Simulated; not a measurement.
# Tb3ScN, a composed functional: a self-consistent calculation at fixed positions

Program: an electronic-structure code (development build), plane waves with its own PAW datasets. The cell is a known structure type with other elements put in, then strained and with its atoms displaced. It was generated, and needn't be a real material.

## Input

Lengths are in Å, energies in eV and positions fractional. Keys for the starting density, mixing and convergence are left out.

```yaml
crystal:
  lattice:
    - [4.729241, -0.015706, 0.053527]
    - [-0.015706, 4.747545, 0.031966]
    - [0.053527, 0.031966, 4.789634]
  atoms:
    - { symbol: Tb, position: [0.511211, 0.497903, 0.01452] }
    - { symbol: Tb, position: [0.997835, 0.502253, 0.526627] }
    - { symbol: Tb, position: [0.504861, 0.004222, 0.529268] }
    - { symbol: Sc, position: [0.006616, 0.993609, 0.992413] }
    - { symbol: "N", position: [0.510586, 0.518159, 0.490094] }
kpoints:
  mp_grid: { grid: [4, 4, 4], shift: [0.0, 0.0, 0.5] }
magnetization:
  spin_polarized: false
scf:
  occupations: { method: gaussian, width: 0.023 }
hamiltonian:
  pseudopotentials: { kind: paw }
  xc: { exchange: r2scan, correlation: pbesol }
basis:
  ecutwfc: 500
```

## Result

- Free energy: -32420.6054 eV per cell, -6484.1211 eV per atom (its zero depends on the PAW datasets)
- Energy extrapolated to zero smearing: -32420.6044 eV per cell
- Valence electrons: 73
- k-points at the start of the run: 32
- Spin: not polarised

Electrons near each atom are the smooth valence density's integral over a sphere (radii in Å: Tb 1.40, Sc 1.40, N 1.02). The spheres may overlap, only waves up to 11 Å⁻¹ are summed, and the values aren't ionic charges.

| Atom | Electrons |
|---|---|
| Tb 1 | 16.97 |
| Tb 2 | 16.97 |
| Tb 3 | 16.97 |
| Sc 4 | 9.48 |
| N 5 | 4.98 |

Long-wave Fourier components of the smooth valence density, as its integral over the cell times exp(-iG·r), in electrons:

| h k l | d, Å | Re | Im |
|---|---|---|---|
| 0 0 1 | 4.788 | -10.6 | 4.10 |
| 0 1 0 | 4.747 | -11.0 | 0.44 |
| 1 0 0 | 4.728 | -10.9 | 1.69 |
| 1 0 1 | 3.403 | -1.91 | 1.34 |
| 0 1 1 | 3.394 | -1.84 | 1.77 |
| 1 -1 0 | 3.362 | -2.01 | -1.70 |
| 0 1 -1 | 3.349 | -1.90 | -2.10 |
| 1 1 0 | 3.339 | -1.95 | -0.72 |
| 1 0 -1 | 3.327 | -1.90 | -1.73 |
| 1 1 1 | 2.772 | 34.3 | -5.29 |
| 1 -1 1 | 2.760 | 34.3 | -5.98 |
| 1 -1 -1 | 2.743 | 34.2 | 3.42 |
| 1 1 -1 | 2.707 | 34.0 | 3.94 |
| 0 0 2 | 2.394 | 35.1 | -7.35 |

This state isn't known to be the ground state.
